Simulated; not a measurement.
# MgAlF5, BLYP: a self-consistent calculation at fixed positions

Program: an electronic-structure code (development build), plane waves with its own PAW datasets. The cell is a known structure type with other elements put in, at an estimated volume, with no exact symmetry. It was generated, and needn't be a real material.

## Input

Lengths are in Å, energies in eV and positions fractional. Keys for the starting density, mixing and convergence are left out.

```yaml
crystal:
  lattice:
    - [-0.00422098, -0.03573863, 3.54858085]
    - [3.67377567, -3.10026125, 1.80084262]
    - [3.64564566, 3.06186068, -1.80950082]
  atoms:
    - { symbol: Mg, position: [0.976267, 0.9963, 0.008597] }
    - { symbol: Al, position: [0.999225, 0.492695, 0.493125] }
    - { symbol: F, position: [0.007026, 0.73865, 0.742127] }
    - { symbol: F, position: [0.969122, 0.264501, 0.256031] }
    - { symbol: F, position: [0.486788, 0.503598, 0.488511] }
    - { symbol: F, position: [0.714343, 0.787182, 0.205413] }
    - { symbol: F, position: [0.29158, 0.211657, 0.784366] }
kpoints:
  mp_grid: { grid: [6, 4, 4], shift: [0.0, 0.5, 0.5] }
magnetization:
  spin_polarized: false
scf:
  occupations: { method: fermi_dirac }
  lower_state_search: "off"
hamiltonian:
  pseudopotentials: { kind: paw }
  xc: blyp
basis:
  ecutwfc: 420
```

## Result

- Free energy: -6532.8308 eV per cell, -933.2615 eV per atom (its zero depends on the PAW datasets)
- Energy extrapolated to zero smearing: -6532.8308 eV per cell
- Valence electrons: 48
- k-points at the start of the run: 48
- Spin: not polarised

Electrons near each atom are the smooth valence density's integral over a sphere (radii in Å: Mg 1.40, Al 1.40, F 0.96). The spheres may overlap, only waves up to 11 Å⁻¹ are summed, and the values aren't ionic charges.

| Atom | Electrons |
|---|---|
| Mg 1 | 9.48 |
| Al 2 | 5.42 |
| F 3 | 6.80 |
| F 4 | 6.84 |
| F 5 | 6.86 |
| F 6 | 6.80 |
| F 7 | 6.80 |

Long-wave Fourier components of the smooth valence density, as its integral over the cell times exp(-iG·r), in electrons:

| h k l | d, Å | Re | Im |
|---|---|---|---|
| 0 1 0 | 4.722 | 2.48 | 0.32 |
| 0 0 1 | 4.673 | 3.11 | -0.83 |
| 0 1 1 | 3.659 | 14.2 | 0.62 |
| 1 0 -1 | 3.196 | -1.02 | 2.01 |
| 1 1 0 | 3.189 | 1.29 | 1.78 |
| 1 1 -1 | 3.097 | 10.3 | 2.48 |
| 0 1 -1 | 3.063 | 14.4 | 0.14 |
| 1 0 0 | 3.044 | 10.2 | 1.48 |
| 1 2 0 | 2.368 | -10.0 | 0.59 |
| 0 2 0 | 2.361 | -6.57 | 0.24 |
| 1 0 -2 | 2.361 | -10.1 | 1.51 |
| 1 -1 -1 | 2.349 | -9.65 | 0.36 |
| 0 0 2 | 2.337 | -6.54 | -0.64 |
| 1 1 1 | 2.332 | -9.95 | -0.55 |

This state isn't known to be the ground state.
